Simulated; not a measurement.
# F6Cr2K2, PBE: a self-consistent calculation at fixed positions

Program: an electronic-structure code (development build), plane waves with its own PAW datasets. The cell is strained, with displaced atoms. It was generated, and needn't be a real material.

## Input

Lengths are in Å, energies in eV and positions fractional. Keys for the starting density, mixing and convergence are left out.

```yaml
crystal:
  lattice:
    - [-0.354647, 5.802743, -0.015556]
    - [2.660973, 2.895343, 4.235855]
    - [2.715059, 2.921737, -4.288159]
  atoms:
    - { symbol: F, position: [0.948884, 0.256465, 0.249292] }
    - { symbol: F, position: [0.041089, 0.778806, 0.75517] }
    - { symbol: F, position: [0.53954, 0.227542, 0.738442] }
    - { symbol: F, position: [0.534595, 0.748568, 0.207377] }
    - { symbol: F, position: [0.432492, 0.275676, 0.279498] }
    - { symbol: F, position: [0.550852, 0.75915, 0.713] }
    - { symbol: Cr, position: [0.476957, 0.51203, 0.500939] }
    - { symbol: K, position: [0.001477, 0.22164, 0.767188] }
    - { symbol: K, position: [0.989807, 0.779247, 0.269665] }
    - { symbol: Cr, position: [0.495299, 0.011761, 0.998621] }
kpoints:
  mp_grid: { grid: [4, 4, 4], shift: [0.5, 0.5, 0.0] }
magnetization:
  spin_polarized: false
scf:
  occupations: { method: fermi_dirac }
  lower_state_search: "off"
hamiltonian:
  pseudopotentials: { kind: paw }
  xc: pbe
basis:
  ecutwfc: 420
```

## Result

- Free energy: -14684.7286 eV per cell, -1468.4729 eV per atom (its zero depends on the PAW datasets)
- Energy extrapolated to zero smearing: -14684.4785 eV per cell
- Valence electrons: 88
- k-points at the start of the run: 32
- Spin: not polarised

Electrons near each atom are the smooth valence density's integral over a sphere (radii in Å: F 0.96, Cr 1.40, K 1.40). The spheres may overlap, only waves up to 11 Å⁻¹ are summed, and the values aren't ionic charges.

| Atom | Electrons |
|---|---|
| F 1 | 6.71 |
| F 2 | 6.75 |
| F 3 | 6.71 |
| F 4 | 6.70 |
| F 5 | 6.74 |
| F 6 | 6.73 |
| Cr 7 | 13.63 |
| K 8 | 7.86 |
| K 9 | 7.85 |
| Cr 10 | 13.60 |

Long-wave Fourier components of the smooth valence density, as its integral over the cell times exp(-iG·r), in electrons:

| h k l | d, Å | Re | Im |
|---|---|---|---|
| 1 0 1 | 4.811 | 0.67 | 1.09 |
| 1 1 0 | 4.784 | 1.80 | 1.29 |
| 0 0 1 | 4.779 | -1.29 | 0.32 |
| 0 1 0 | 4.721 | 3.54 | 0.04 |
| 0 1 -1 | 4.262 | 21.9 | -4.82 |
| 1 0 0 | 4.199 | -21.0 | 1.11 |
| 1 1 1 | 3.960 | -20.8 | -0.93 |
| 1 1 -1 | 2.999 | -17.4 | -5.05 |
| 1 -1 1 | 2.983 | -17.4 | -4.30 |
| 1 0 2 | 2.920 | -17.0 | 2.52 |
| 2 1 1 | 2.902 | 20.4 | -0.79 |
| 1 2 0 | 2.882 | -16.1 | 0.16 |
| 0 1 1 | 2.860 | 17.1 | 2.37 |
| 1 -1 2 | 2.558 | 3.38 | 1.44 |

This state isn't known to be the ground state.
